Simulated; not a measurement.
# Yb3Sn3Ni3, PBE: a self-consistent calculation at fixed positions

Program: an electronic-structure code (development build), plane waves with its own PAW datasets. The cell is a known structure type with other elements put in, at an estimated volume. It was generated, and needn't be a real material.

## Input

Lengths are in Å, energies in eV and positions fractional. Keys for the starting density, mixing and convergence are left out.

```yaml
crystal:
  lattice:
    - [3.71051124, 6.426791, 0.0]
    - [-3.71051124, 6.426791, 0.0]
    - [0.0, 0.0, 3.61143947]
  atoms:
    - { symbol: Yb, position: [0.40152, 0.59848, 0.0] }
    - { symbol: Yb, position: [0.59848, 0.0, 0.0] }
    - { symbol: Yb, position: [0.0, 0.40152, 0.0] }
    - { symbol: Sn, position: [0.73417, 0.26583, 0.5] }
    - { symbol: Sn, position: [0.26583, 0.0, 0.5] }
    - { symbol: Sn, position: [0.0, 0.73417, 0.5] }
    - { symbol: Ni, position: [0.3333, 0.3334, 0.5] }
    - { symbol: Ni, position: [0.6667, 0.6666, 0.5] }
    - { symbol: Ni, position: [0.0, 0.0, 0.0] }
kpoints:
  mp_grid: { grid: [3, 3, 5], shift: [0.0, 0.0, 0.5] }
magnetization:
  spin_polarized: false
scf:
  occupations: { method: fermi_dirac }
hamiltonian:
  pseudopotentials: { kind: paw }
  xc: pbe
basis:
  ecutwfc: 420
```

## Result

- Free energy: -76981.4380 eV per cell, -8553.4931 eV per atom (its zero depends on the PAW datasets)
- Energy extrapolated to zero smearing: -76981.2072 eV per cell
- Valence electrons: 168
- k-points at the start of the run: 12
- Spin: not polarised

Electrons near each atom are the smooth valence density's integral over a sphere (radii in Å: Yb 1.40, Sn 1.40, Ni 1.38). The spheres may overlap, only waves up to 11 Å⁻¹ are summed, and the values aren't ionic charges.

| Atom | Electrons |
|---|---|
| Yb 1 | 22.13 |
| Yb 2 | 22.13 |
| Yb 3 | 22.13 |
| Sn 4 | 12.42 |
| Sn 5 | 12.42 |
| Sn 6 | 12.42 |
| Ni 7 | 17.61 |
| Ni 8 | 17.61 |
| Ni 9 | 17.74 |

Long-wave Fourier components of the smooth valence density, as the integral over the cell of the density times exp(-iG·r), in electrons:

| h k l | d, Å | Re | Im |
|---|---|---|---|
| 0 1 0 | 6.427 | -3.93 | 0.00 |
| 1 1 0 | 6.427 | -3.91 | 0.00 |
| 1 0 0 | 6.427 | -3.91 | 0.00 |
| 1 2 0 | 3.711 | 9.52 | 17.7 |
| 1 -1 0 | 3.711 | 9.52 | 17.7 |
| 2 1 0 | 3.711 | 9.52 | -17.7 |
| 0 0 1 | 3.611 | 11.3 | 0.00 |
| 0 2 0 | 3.213 | 19.9 | 0.00 |
| 2 2 0 | 3.213 | 19.9 | 0.00 |
| 2 0 0 | 3.213 | 19.9 | 0.00 |
| 0 1 1 | 3.148 | 10.6 | 0.00 |
| 0 1 -1 | 3.148 | 10.6 | 0.00 |
| 1 0 1 | 3.148 | 10.5 | 0.00 |
| 1 0 -1 | 3.148 | 10.5 | 0.00 |

This state isn't known to be the ground state. Spin polarisation was switched off, and a magnetic state may lie much lower.
